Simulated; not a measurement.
# O4K2F2S2, PBE: a self-consistent calculation at fixed positions

Program: an electronic-structure code (development build), plane waves with its own PAW datasets. The cell is strained, with displaced atoms. It was generated, and needn't be a real material.

## Input

Lengths are in Å, energies in eV and positions fractional. Keys for the starting density, mixing and convergence are left out.

```yaml
crystal:
  lattice:
    - [7.149387, -0.005562, 0.284022]
    - [-0.004524, 5.72446, 0.114118]
    - [-1.275688, 0.090541, 4.515191]
  atoms:
    - { symbol: O, position: [0.689067, 0.036194, 0.332177] }
    - { symbol: O, position: [0.309409, 0.542764, 0.675564] }
    - { symbol: O, position: [0.313014, 0.961857, 0.667478] }
    - { symbol: O, position: [0.684348, 0.463201, 0.322975] }
    - { symbol: K, position: [0.292199, 0.239642, 0.154671] }
    - { symbol: K, position: [0.711303, 0.757955, 0.844416] }
    - { symbol: F, position: [0.877361, 0.249208, 0.789346] }
    - { symbol: F, position: [0.115108, 0.751599, 0.215382] }
    - { symbol: S, position: [0.828615, 0.252599, 0.429733] }
    - { symbol: S, position: [0.166035, 0.754962, 0.572315] }
kpoints:
  mp_grid: { grid: [3, 3, 4], shift: [0.5, 0.0, 0.5] }
magnetization:
  spin_polarized: false
scf:
  occupations: { method: fermi_dirac, width: 0.0117 }
  lower_state_search: "off"
hamiltonian:
  pseudopotentials: { kind: paw }
  xc: pbe
basis:
  ecutwfc: 420
```

## Result

- Free energy: -8767.2289 eV per cell, -876.7229 eV per atom (its zero depends on the PAW datasets)
- Energy extrapolated to zero smearing: -8767.2289 eV per cell
- Valence electrons: 68
- k-points at the start of the run: 18
- Spin: not polarised

Electrons near each atom are the smooth valence density's integral over a sphere (radii in Å: O 0.95, K 1.40, F 0.96, S 1.32). The spheres may overlap, only waves up to 11 Å⁻¹ are summed, and the values aren't ionic charges.

| Atom | Electrons |
|---|---|
| O 1 | 5.72 |
| O 2 | 5.75 |
| O 3 | 5.74 |
| O 4 | 5.75 |
| K 5 | 7.81 |
| K 6 | 7.81 |
| F 7 | 6.77 |
| F 8 | 6.78 |
| S 9 | 7.22 |
| S 10 | 7.31 |

Long-wave Fourier components of the smooth valence density, as its integral over the cell times exp(-iG·r), in electrons:

| h k l | d, Å | Re | Im |
|---|---|---|---|
| 1 0 0 | 6.957 | 1.84 | 0.29 |
| 0 1 0 | 5.721 | 1.06 | 0.28 |
| 0 0 1 | 4.560 | -6.77 | 0.01 |
| 1 1 0 | 4.437 | 6.78 | 0.19 |
| 1 -1 0 | 4.401 | -6.90 | -0.56 |
| 1 0 -1 | 4.302 | -0.85 | 0.08 |
| 0 1 1 | 3.637 | -5.38 | -0.29 |
| 0 1 -1 | 3.499 | 4.83 | -0.30 |
| 1 -1 -1 | 3.493 | 22.6 | 0.54 |
| 2 0 0 | 3.478 | -25.7 | 0.00 |
| 1 0 1 | 3.461 | 2.65 | 0.23 |
| 1 1 -1 | 3.386 | -20.5 | -0.18 |
| 2 0 -1 | 3.142 | 19.2 | 1.10 |
| 1 1 1 | 3.007 | 0.41 | 0.09 |

This state isn't known to be the ground state.
